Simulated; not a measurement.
# Y2Cd6, r2SCAN: a self-consistent calculation at fixed positions

Program: an electronic-structure code (development build), plane waves with its own PAW datasets. The cell is a known structure type with other elements put in, at an estimated volume. It was generated, and needn't be a real material.

## Input

Lengths are in Å, energies in eV and positions fractional. Keys for the starting density, mixing and convergence are left out.

```yaml
crystal:
  lattice:
    - [3.235101, 5.603359, 0.0]
    - [-3.235101, 5.603359, 0.0]
    - [0.0, 0.0, 4.960489]
  atoms:
    - { symbol: "Y", position: [0.3333, 0.3334, 0.25] }
    - { symbol: "Y", position: [0.6666, 0.6667, 0.75] }
    - { symbol: Cd, position: [0.833, 0.833, 0.25] }
    - { symbol: Cd, position: [0.167, 0.666, 0.75] }
    - { symbol: Cd, position: [0.334, 0.833, 0.25] }
    - { symbol: Cd, position: [0.167, 0.167, 0.75] }
    - { symbol: Cd, position: [0.833, 0.334, 0.25] }
    - { symbol: Cd, position: [0.666, 0.167, 0.75] }
kpoints:
  mp_grid: { grid: [3, 3, 4], shift: [0.0, 0.0, 0.5] }
magnetization:
  spin_polarized: false
scf:
  occupations: { method: fermi_dirac }
  lower_state_search: "off"
hamiltonian:
  pseudopotentials: { kind: paw }
  xc: r2scan
basis:
  ecutwfc: 500
```

## Result

- Free energy: -57331.2758 eV per cell, -7166.4095 eV per atom (its zero depends on the PAW datasets)
- Energy extrapolated to zero smearing: -57331.2375 eV per cell
- Valence electrons: 142
- k-points at the start of the run: 8
- Spin: not polarised

Electrons near each atom are the smooth valence density's integral over a sphere (radii in Å: Y 1.40, Cd 1.40). The spheres may overlap, only waves up to 11 Å⁻¹ are summed, and the values aren't ionic charges.

| Atom | Electrons |
|---|---|
| Y 1 | 8.86 |
| Y 2 | 8.86 |
| Cd 3 | 18.82 |
| Cd 4 | 18.82 |
| Cd 5 | 18.82 |
| Cd 6 | 18.82 |
| Cd 7 | 18.82 |
| Cd 8 | 18.82 |

Long-wave Fourier components of the smooth valence density, as the integral over the cell of the density times exp(-iG·r), in electrons:

| h k l | d, Å | Re | Im |
|---|---|---|---|
| 0 1 0 | 5.603 | 8.80 | 0.00 |
| 1 0 0 | 5.603 | 8.80 | 0.00 |
| 1 1 0 | 5.603 | 8.80 | 0.00 |
| 0 1 1 | 3.714 | 15.4 | 0.00 |
| 0 1 -1 | 3.714 | -15.4 | 0.00 |
| 1 0 1 | 3.714 | 15.4 | 0.00 |
| 1 0 -1 | 3.714 | -15.4 | 0.00 |
| 1 1 1 | 3.714 | -15.4 | 0.00 |
| 1 1 -1 | 3.714 | 15.4 | 0.00 |
| 1 -1 0 | 3.235 | -17.2 | 0.01 |
| 1 2 0 | 3.235 | -17.2 | 0.00 |
| 2 1 0 | 3.235 | -17.2 | 0.00 |
| 0 2 0 | 2.802 | -43.2 | 0.00 |
| 2 0 0 | 2.802 | -43.2 | 0.00 |

This state isn't known to be the ground state.
